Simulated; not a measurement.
# Ag4Hg2S4, a composed functional: a self-consistent calculation at fixed positions

Program: an electronic-structure code (development build), plane waves with its own PAW datasets. The cell is strained, with displaced atoms. It was generated, and needn't be a real material.

## Input

Lengths are in Å, energies in eV and positions fractional. Keys for the starting density, mixing and convergence are left out.

```yaml
crystal:
  lattice:
    - [3.903003, -0.017346, -0.036927]
    - [-0.034374, 7.7941, 0.091219]
    - [-1.92941, 0.079991, 6.275049]
  atoms:
    - { symbol: Ag, position: [0.632549, 0.14349, 0.425421] }
    - { symbol: Ag, position: [0.363582, 0.649764, 0.088266] }
    - { symbol: Ag, position: [0.360214, 0.848723, 0.591989] }
    - { symbol: Ag, position: [0.626846, 0.347178, 0.90653] }
    - { symbol: Hg, position: [0.992331, 0.998427, 0.003277] }
    - { symbol: Hg, position: [0.002118, 0.499708, 0.499108] }
    - { symbol: S, position: [0.204397, 0.372278, 0.242529] }
    - { symbol: S, position: [0.812459, 0.870161, 0.263217] }
    - { symbol: S, position: [0.790783, 0.643161, 0.778669] }
    - { symbol: S, position: [0.200547, 0.131082, 0.718699] }
kpoints:
  mp_grid: { grid: [5, 3, 3], shift: [0.0, 0.5, 0.0] }
magnetization:
  spin_polarized: false
scf:
  occupations: { method: fermi_dirac }
  lower_state_search: "off"
hamiltonian:
  pseudopotentials: { kind: paw }
  xc: { exchange: { slater: 0.33, rpw86: 0.67 }, correlation: pbesol }
basis:
  ecutwfc: 420
```

## Result

- Free energy: -61381.6487 eV per cell, -6138.1649 eV per atom (its zero depends on the PAW datasets)
- Energy extrapolated to zero smearing: -61381.6472 eV per cell
- Valence electrons: 140
- k-points at the start of the run: 23
- Spin: not polarised

Electrons near each atom are the smooth valence density's integral over a sphere (radii in Å: Ag 1.40, Hg 1.40, S 1.32). The spheres may overlap, only waves up to 11 Å⁻¹ are summed, and the values aren't ionic charges.

| Atom | Electrons |
|---|---|
| Ag 1 | 18.11 |
| Ag 2 | 18.10 |
| Ag 3 | 18.16 |
| Ag 4 | 18.06 |
| Hg 5 | 18.73 |
| Hg 6 | 18.65 |
| S 7 | 5.42 |
| S 8 | 5.49 |
| S 9 | 5.38 |
| S 10 | 5.42 |

Long-wave Fourier components of the smooth valence density, as its integral over the cell times exp(-iG·r), in electrons:

| h k l | d, Å | Re | Im |
|---|---|---|---|
| 0 1 0 | 7.792 | 0.94 | 0.78 |
| 0 0 1 | 6.255 | -1.07 | 1.47 |
| 0 1 1 | 4.934 | 0.09 | 1.93 |
| 0 1 -1 | 4.824 | -2.14 | 0.88 |
| 0 2 0 | 3.896 | 10.5 | -0.14 |
| 1 0 -1 | 3.732 | 0.57 | 2.87 |
| 1 0 0 | 3.720 | -5.13 | -0.57 |
| 1 -1 -1 | 3.386 | 24.6 | 1.40 |
| 1 -1 0 | 3.359 | -23.7 | 0.68 |
| 1 1 0 | 3.355 | 24.3 | 2.60 |
| 1 1 -1 | 3.346 | 25.1 | -0.04 |
| 0 2 1 | 3.342 | -15.7 | -1.54 |
| 0 2 -1 | 3.273 | 13.7 | 3.14 |
| 0 0 2 | 3.128 | 38.7 | -1.34 |

This state isn't known to be the ground state.
